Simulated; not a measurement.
# NZnLi, PBE: a self-consistent calculation at fixed positions

Program: an electronic-structure code (development build), plane waves with its own PAW datasets. The cell is strained, with displaced atoms. It was generated, and needn't be a real material.

## Input

Lengths are in Å, energies in eV and positions fractional. Keys for the starting density, mixing and convergence are left out.

```yaml
crystal:
  lattice:
    - [0.024595, 2.407198, 2.502764]
    - [2.307543, 0.053733, 2.473626]
    - [2.442226, 2.512743, -0.08095]
  atoms:
    - { symbol: "N", position: [0.023052, 0.987723, 0.979939] }
    - { symbol: Zn, position: [0.724322, 0.739305, 0.785046] }
    - { symbol: Li, position: [0.244003, 0.230445, 0.256832] }
kpoints:
  mp_grid: { grid: [6, 7, 6], shift: [0.5, 0.5, 0.5] }
magnetization:
  spin_polarized: false
scf:
  occupations: { method: fermi_dirac }
  lower_state_search: "off"
hamiltonian:
  pseudopotentials: { kind: paw }
  xc: pbe
basis:
  ecutwfc: 420
```

## Result

- Free energy: -3908.3172 eV per cell, -1302.7724 eV per atom (its zero depends on the PAW datasets)
- Energy extrapolated to zero smearing: -3908.3171 eV per cell
- Valence electrons: 20
- k-points at the start of the run: 126
- Spin: not polarised

Electrons near each atom are the smooth valence density's integral over a sphere (radii in Å: N 1.02, Zn 1.40, Li 1.40). The spheres may overlap, only waves up to 11 Å⁻¹ are summed, and the values aren't ionic charges.

| Atom | Electrons |
|---|---|
| N 1 | 4.87 |
| Zn 2 | 11.81 |
| Li 3 | 3.73 |

Long-wave Fourier components of the smooth valence density, as the integral over the cell of the density times exp(-iG·r), in electrons:

| h k l | d, Å | Re | Im |
|---|---|---|---|
| 0 0 1 | 2.941 | 5.16 | 6.69 |
| 1 1 1 | 2.817 | 3.15 | -6.13 |
| 1 0 0 | 2.772 | 2.00 | 5.67 |
| 0 1 0 | 2.727 | 2.87 | 6.43 |
| 1 1 0 | 2.526 | -6.19 | -2.19 |
| 1 0 1 | 2.429 | -6.31 | 0.38 |
| 0 1 1 | 2.357 | -6.23 | 1.51 |
| 0 1 -1 | 1.767 | 8.41 | 1.79 |
| 1 0 -1 | 1.763 | 8.18 | 1.85 |
| 1 1 2 | 1.750 | 8.41 | -0.83 |
| 2 1 1 | 1.735 | 8.39 | 1.04 |
| 1 2 1 | 1.687 | 8.13 | 0.91 |
| 1 -1 0 | 1.639 | 7.85 | 0.12 |
| 1 1 -1 | 1.546 | -0.89 | 3.09 |

This state isn't known to be the ground state.
